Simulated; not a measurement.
# Er2B4Co6, a composed functional +U: a self-consistent calculation at fixed positions

Program: an electronic-structure code (development build), plane waves with its own PAW datasets. The cell is a slab in vacuum. It was generated, and needn't be a real material.

## Input

Lengths are in Å, energies in eV and positions fractional. Keys for the starting density, mixing and convergence are left out.

```yaml
crystal:
  lattice:
    - [4.873218, 0.0, 0.0]
    - [2.492599, 4.224514, 0.0]
    - [0.0, 0.0, 21.57072831]
  atoms:
    - { symbol: Er, position: [0.033545, 0.000167, 0.39405253] }
    - { symbol: Er, position: [0.020083, 0.989575, 0.5397406] }
    - { symbol: B, position: [0.370146, 0.27634, 0.40706367] }
    - { symbol: B, position: [0.285264, 0.335227, 0.5256617] }
    - { symbol: B, position: [0.68719, 0.670342, 0.39916721] }
    - { symbol: B, position: [0.68456, 0.654234, 0.51861411] }
    - { symbol: Co, position: [0.513416, 0.457794, 0.45618511] }
    - { symbol: Co, position: [0.472066, 0.498217, 0.60594747] }
    - { symbol: Co, position: [0.485067, 0.970752, 0.47398716] }
    - { symbol: Co, position: [0.489666, 0.98805, 0.58491935] }
    - { symbol: Co, position: [0.038634, 0.485137, 0.46724966] }
    - { symbol: Co, position: [0.026807, 0.473515, 0.59465816] }
kpoints:
  mp_grid: { grid: [4, 4, 1], shift: [0.0, 0.0, 0.0] }
magnetization:
  spin_polarized: false
scf:
  occupations: { method: fermi_dirac }
hamiltonian:
  pseudopotentials: { kind: paw }
  xc: { exchange: r2scan, correlation: pbe }
  hubbard:
    projectors: all-electron-ortho-atomic
    sites:
      - { species: Co, l: d, u_eff: 2.84 }
      - { species: Er, l: f, u_eff: 6.23 }
efield:
  axis: 3
  dipole_correction: true
basis:
  ecutwfc: 500
```

## Result

- Free energy: -55577.0582 eV per cell, -4631.4215 eV per atom (its zero depends on the PAW datasets)
- Energy extrapolated to zero smearing: -55576.9061 eV per cell
- Valence electrons: 158
- k-points at the start of the run: 10
- Spin: not polarised

Electrons near each atom are the smooth valence density's integral over a sphere (radii in Å: Er 1.40, B 1.15, Co 1.39). The spheres may overlap, only waves up to 11 Å⁻¹ are summed, and the values aren't ionic charges.

| Atom | Electrons |
|---|---|
| Er 1 | 20.16 |
| Er 2 | 20.38 |
| B 3 | 3.23 |
| B 4 | 4.11 |
| B 5 | 2.62 |
| B 6 | 3.77 |
| Co 7 | 17.86 |
| Co 8 | 16.67 |
| Co 9 | 18.34 |
| Co 10 | 17.34 |
| Co 11 | 18.34 |
| Co 12 | 17.23 |

Eigenvalues of the Hubbard occupation matrices (for one spin):

- Er 1 4f: 0.00 0.96 0.97 0.98 0.99 1.00 1.00
- Er 2 4f: 0.00 0.85 0.99 0.99 1.00 1.00 1.00
- Co 7 3d: 0.67 0.72 0.77 0.90 0.91
- Co 8 3d: 0.48 0.68 0.92 0.93 0.95
- Co 9 3d: 0.67 0.71 0.80 0.89 0.90
- Co 10 3d: 0.53 0.73 0.88 0.89 0.94
- Co 11 3d: 0.67 0.76 0.78 0.87 0.90
- Co 12 3d: 0.62 0.69 0.84 0.91 0.93

Long-wave Fourier components of the smooth valence density, as its integral over the cell times exp(-iG·r), in electrons:

| h k l | d, Å | Re | Im |
|---|---|---|---|
| 0 0 1 | 21.571 | -140 | 7.09 |
| 0 0 2 | 10.785 | 94.1 | -11.2 |
| 0 0 3 | 7.190 | -37.7 | 10.0 |
| 0 0 4 | 5.393 | -9.33 | -2.92 |
| 0 0 5 | 4.314 | 34.0 | -8.78 |
| 1 1 0 | 4.245 | 0.58 | -3.53 |
| 0 1 0 | 4.224 | 2.77 | -3.19 |
| 1 0 0 | 4.197 | 1.62 | -15.1 |
| 1 1 1 | 4.166 | -0.59 | -7.30 |
| 1 1 -1 | 4.166 | 3.87 | 13.4 |
| 0 1 1 | 4.146 | -3.14 | -8.12 |
| 0 1 -1 | 4.146 | -2.76 | 13.7 |
| 1 0 1 | 4.120 | 0.67 | 3.48 |
| 1 0 -1 | 4.120 | -2.42 | 22.9 |

This state isn't known to be the ground state.
